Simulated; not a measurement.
# O3SiH2, PBE: a self-consistent calculation at fixed positions

Program: an electronic-structure code (development build), plane waves with its own PAW datasets. The system is an isolated atom, molecule or cluster in a periodic box.

## Input

Lengths are in Å, energies in eV and positions fractional. Keys for the starting density, mixing and convergence are left out.

```yaml
crystal:
  lattice:
    - [12.641564, 0.0, 0.0]
    - [0.0, 11.263554, 0.0]
    - [0.0, 0.0, 11.820385]
  atoms:
    - { symbol: O, position: [0.553478369, 0.39343445, 0.508466038] }
    - { symbol: Si, position: [0.453201029, 0.505110523, 0.50492077] }
    - { symbol: O, position: [0.642169378, 0.455479313, 0.537907608], spin: 1.0 }
    - { symbol: O, position: [0.492430443, 0.60656555, 0.394843337], spin: 1.0 }
    - { symbol: H, position: [0.357830622, 0.462583232, 0.479272881] }
    - { symbol: H, position: [0.449757895, 0.569708109, 0.605156663] }
kpoints:
  mp_grid: { grid: [1, 1, 1], shift: [0.0, 0.0, 0.0] }
magnetization:
  spin_polarized: true
scf:
  occupations: { method: gaussian, width: 0.0733 }
hamiltonian:
  pseudopotentials: { kind: paw }
  xc: pbe
basis:
  ecutwfc: 420
```

## Result

- Free energy: -2362.3646 eV per cell, -393.7274 eV per atom (its zero depends on the PAW datasets)
- Energy extrapolated to zero smearing: -2362.3646 eV per cell
- Valence electrons: 24
- k-points at the start of the run: 1
- Spin: collinear
- Total spin moment of the cell: about 2.0 μB

Electrons near each atom are the smooth valence density's integral over a sphere (radii in Å: O 0.95, Si 1.40, H 0.66). The spheres may overlap, only waves up to 11 Å⁻¹ are summed, and the values aren't ionic charges. The spin moments are the program's own, from other spheres that don't overlap.

| Atom | Electrons | Spin moment, μB |
|---|---|---|
| O 1 | 5.77 | 0.22 |
| Si 2 | 4.70 | 0.00 |
| O 3 | 5.55 | 0.49 |
| O 4 | 5.40 | 0.65 |
| H 5 | 0.82 | 0.01 |
| H 6 | 0.77 | 0.02 |

Long-wave Fourier components of the smooth valence density, as its integral over the cell times exp(-iG·r), in electrons:

| h k l | d, Å | Re | Im |
|---|---|---|---|
| 1 0 0 | 12.642 | -20.2 | 4.28 |
| 0 0 1 | 11.820 | -21.5 | -1.47 |
| 0 1 0 | 11.264 | -20.2 | -1.19 |
| 1 0 1 | 8.634 | 16.7 | -2.26 |
| 1 0 -1 | 8.634 | 19.2 | -6.17 |
| 1 1 0 | 8.410 | 19.3 | -3.42 |
| 1 -1 0 | 8.410 | 14.1 | -4.05 |
| 0 1 1 | 8.154 | 20.8 | 2.81 |
| 0 1 -1 | 8.154 | 15.6 | 1.20 |
| 1 1 1 | 6.852 | -18.7 | 1.60 |
| 1 1 -1 | 6.852 | -16.1 | 3.45 |
| 1 -1 1 | 6.852 | -9.00 | 3.21 |
| 1 -1 -1 | 6.852 | -16.0 | 6.41 |
| 2 0 0 | 6.321 | 11.6 | -5.43 |

This state isn't known to be the ground state.
